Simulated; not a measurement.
# As2Zn2Ca, PBE: a self-consistent calculation at fixed positions

Program: an electronic-structure code (development build), plane waves with its own PAW datasets. The cell is a crystal's, with a point defect. It was generated, and needn't be a real material.

## Input

Lengths are in Å, energies in eV and positions fractional. Keys for the starting density, mixing and convergence are left out.

```yaml
crystal:
  lattice:
    - [4.193152, -0.06701, 0.002572]
    - [-2.154608, 3.702313, 0.019136]
    - [0.004332, 0.039718, 6.655399]
  atoms:
    - { symbol: As, position: [0.32404, 0.655578, 0.261332] }
    - { symbol: As, position: [0.667247, 0.338252, 0.736783] }
    - { symbol: Zn, position: [0.008597, 0.999445, 0.003013] }
    - { symbol: Zn, position: [0.329744, 0.658759, 0.631648] }
    - { symbol: Ca, position: [0.678361, 0.334515, 0.369813] }
kpoints:
  mp_grid: { grid: [5, 5, 3], shift: [0.5, 0.0, 0.0] }
magnetization:
  spin_polarized: false
scf:
  occupations: { method: gaussian, width: 0.2159 }
  lower_state_search: "off"
hamiltonian:
  pseudopotentials: { kind: paw }
  xc: pbe
basis:
  ecutwfc: 420
```

## Result

- Free energy: -18167.1290 eV per cell, -3633.4258 eV per atom (its zero depends on the PAW datasets)
- Energy extrapolated to zero smearing: -18167.1247 eV per cell
- Valence electrons: 64
- k-points at the start of the run: 38
- Spin: not polarised

Electrons near each atom are the smooth valence density's integral over a sphere (radii in Å: As 1.40, Zn 1.40, Ca 1.40). The spheres may overlap, only waves up to 11 Å⁻¹ are summed, and the values aren't ionic charges.

| Atom | Electrons |
|---|---|
| As 1 | 14.36 |
| As 2 | 14.23 |
| Zn 3 | 10.82 |
| Zn 4 | 11.43 |
| Ca 5 | 9.04 |

Long-wave Fourier components of the smooth valence density, as its integral over the cell times exp(-iG·r), in electrons:

| h k l | d, Å | Re | Im |
|---|---|---|---|
| 0 0 1 | 6.655 | -4.49 | 1.51 |
| 1 -1 0 | 3.690 | -9.92 | 2.06 |
| 0 1 0 | 3.667 | -11.5 | 1.91 |
| 1 0 0 | 3.590 | -8.75 | -3.01 |
| 0 0 2 | 3.328 | -13.6 | -3.31 |
| 1 -1 -1 | 3.233 | 5.42 | -1.54 |
| 0 1 1 | 3.228 | 23.5 | -2.35 |
| 1 -1 1 | 3.221 | 23.8 | -2.81 |
| 0 1 -1 | 3.196 | 6.33 | -0.19 |
| 1 0 1 | 3.169 | 5.07 | -0.90 |
| 1 0 -1 | 3.151 | 22.8 | 2.81 |
| 0 1 2 | 2.479 | 25.3 | 1.29 |
| 1 -1 -2 | 2.477 | 8.14 | -1.41 |
| 1 -1 2 | 2.466 | 24.2 | -0.04 |

This state isn't known to be the ground state.
